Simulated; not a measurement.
# Ag2AsF5Rb2, r2SCAN: a self-consistent calculation at fixed positions

Program: an electronic-structure code (development build), plane waves with its own PAW datasets. The cell is a crystal's, with a point defect. It was generated, and needn't be a real material.

## Input

Lengths are in Å, energies in eV and positions fractional. Keys for the starting density, mixing and convergence are left out.

```yaml
crystal:
  lattice:
    - [-3.165719, 3.089336, 4.159103]
    - [3.143236, -3.14268, 4.182267]
    - [3.198221, 3.175182, -4.199143]
  atoms:
    - { symbol: Ag, position: [0.485134, 0.011818, 0.482211] }
    - { symbol: Ag, position: [0.008301, 0.483203, 0.48532] }
    - { symbol: As, position: [0.766054, 0.2507, 0.511849] }
    - { symbol: F, position: [0.240287, 0.750971, 0.471183] }
    - { symbol: Rb, position: [0.253738, 0.204493, 0.985573] }
    - { symbol: Rb, position: [0.766136, 0.782779, 0.012316] }
    - { symbol: F, position: [0.7538, 0.221809, 0.930349] }
    - { symbol: F, position: [0.189857, 0.265413, 0.479786] }
    - { symbol: F, position: [0.251542, 0.774531, 0.062665] }
    - { symbol: F, position: [0.79013, 0.735903, 0.548514] }
kpoints:
  mp_grid: { grid: [4, 4, 4], shift: [0.0, 0.0, 0.5] }
magnetization:
  spin_polarized: false
scf:
  occupations: { method: fermi_dirac }
  lower_state_search: "off"
hamiltonian:
  pseudopotentials: { kind: paw }
  xc: r2scan
basis:
  ecutwfc: 500
```

## Result

- Free energy: -30674.8140 eV per cell, -3067.4814 eV per atom (its zero depends on the PAW datasets)
- Energy extrapolated to zero smearing: -30674.7511 eV per cell
- Valence electrons: 106
- k-points at the start of the run: 32
- Spin: not polarised

Electrons near each atom are the smooth valence density's integral over a sphere (radii in Å: Ag 1.40, As 1.40, F 0.96, Rb 1.40). The spheres may overlap, only waves up to 11 Å⁻¹ are summed, and the values aren't ionic charges.

| Atom | Electrons |
|---|---|
| Ag 1 | 18.80 |
| Ag 2 | 18.88 |
| As 3 | 14.89 |
| F 4 | 6.76 |
| Rb 5 | 7.49 |
| Rb 6 | 7.49 |
| F 7 | 6.73 |
| F 8 | 6.85 |
| F 9 | 6.77 |
| F 10 | 6.70 |

Long-wave Fourier components of the smooth valence density, as its integral over the cell times exp(-iG·r), in electrons:

| h k l | d, Å | Re | Im |
|---|---|---|---|
| 1 0 -1 | 5.061 | 4.14 | -4.76 |
| 0 1 -1 | 5.040 | 1.00 | 9.94 |
| 0 1 0 | 5.035 | 4.16 | -8.96 |
| 1 0 0 | 4.978 | 6.37 | 4.19 |
| 0 0 1 | 4.479 | -37.9 | -1.93 |
| 1 -1 0 | 4.434 | -38.0 | 0.50 |
| 1 1 -1 | 4.170 | 24.9 | 1.02 |
| 1 -1 -1 | 3.171 | 29.7 | -5.57 |
| 1 -1 1 | 3.132 | 29.5 | 1.83 |
| 1 1 -2 | 3.072 | -20.0 | 0.34 |
| 0 2 -1 | 3.046 | -17.9 | 1.60 |
| 1 1 0 | 3.033 | -17.6 | -2.11 |
| 2 0 -1 | 3.030 | -18.0 | 3.73 |
| 1 0 -2 | 2.698 | 3.34 | 2.60 |

This state isn't known to be the ground state.
